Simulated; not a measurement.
# Se4HgIn2, PBE: a self-consistent calculation at fixed positions

Program: an electronic-structure code (development build), plane waves with its own PAW datasets. The cell is strained, with displaced atoms. It was generated, and needn't be a real material.

## Input

Lengths are in Å, energies in eV and positions fractional. Keys for the starting density, mixing and convergence are left out.

```yaml
crystal:
  lattice:
    - [-0.076923, 5.514623, -0.050651]
    - [5.640512, -0.076923, -0.023482]
    - [2.805831, 2.770696, -5.969716]
  atoms:
    - { symbol: Se, position: [0.371375, 0.430987, 0.718534] }
    - { symbol: Se, position: [0.586993, 0.088774, 0.294636] }
    - { symbol: Se, position: [0.951364, 0.879734, 0.682834] }
    - { symbol: Se, position: [0.136262, 0.636404, 0.268485] }
    - { symbol: Hg, position: [0.992129, 0.966649, 0.016219] }
    - { symbol: In, position: [0.744546, 0.259297, 0.50135] }
    - { symbol: In, position: [0.490115, 0.477879, 0.007475] }
kpoints:
  mp_grid: { grid: [4, 4, 3], shift: [0.0, 0.5, 0.0] }
magnetization:
  spin_polarized: false
scf:
  occupations: { method: fermi_dirac }
  lower_state_search: "off"
hamiltonian:
  pseudopotentials: { kind: paw }
  xc: pbe
basis:
  ecutwfc: 420
```

## Result

- Free energy: -46887.6579 eV per cell, -6698.2368 eV per atom (its zero depends on the PAW datasets)
- Energy extrapolated to zero smearing: -46887.6576 eV per cell
- Valence electrons: 110
- k-points at the start of the run: 24
- Spin: not polarised

Electrons near each atom are the smooth valence density's integral over a sphere (radii in Å: Se 1.40, Hg 1.40, In 1.40). The spheres may overlap, only waves up to 11 Å⁻¹ are summed, and the values aren't ionic charges.

| Atom | Electrons |
|---|---|
| Se 1 | 15.07 |
| Se 2 | 15.11 |
| Se 3 | 14.95 |
| Se 4 | 15.20 |
| Hg 5 | 18.66 |
| In 6 | 11.68 |
| In 7 | 11.50 |

Long-wave Fourier components of the smooth valence density, as the integral over the cell of the density times exp(-iG·r), in electrons:

| h k l | d, Å | Re | Im |
|---|---|---|---|
| 0 0 1 | 5.932 | 3.03 | -3.03 |
| 0 1 1 | 5.110 | 3.50 | 3.86 |
| 0 1 0 | 5.076 | 5.66 | -1.49 |
| 1 0 1 | 5.034 | 7.79 | -6.84 |
| 1 0 0 | 4.965 | 6.83 | 1.43 |
| 1 -1 0 | 3.998 | 12.7 | -4.99 |
| 1 1 1 | 3.888 | 14.1 | 5.86 |
| 1 -1 1 | 3.326 | 27.8 | 40.3 |
| 1 -1 -1 | 3.304 | 27.5 | -41.7 |
| 1 1 2 | 3.280 | 28.7 | -43.3 |
| 0 1 2 | 3.251 | 13.0 | -11.0 |
| 1 0 2 | 3.241 | 4.27 | 6.28 |
| 0 1 -1 | 3.225 | 1.64 | 13.3 |
| 1 1 0 | 3.224 | 34.3 | 47.0 |

This state isn't known to be the ground state.
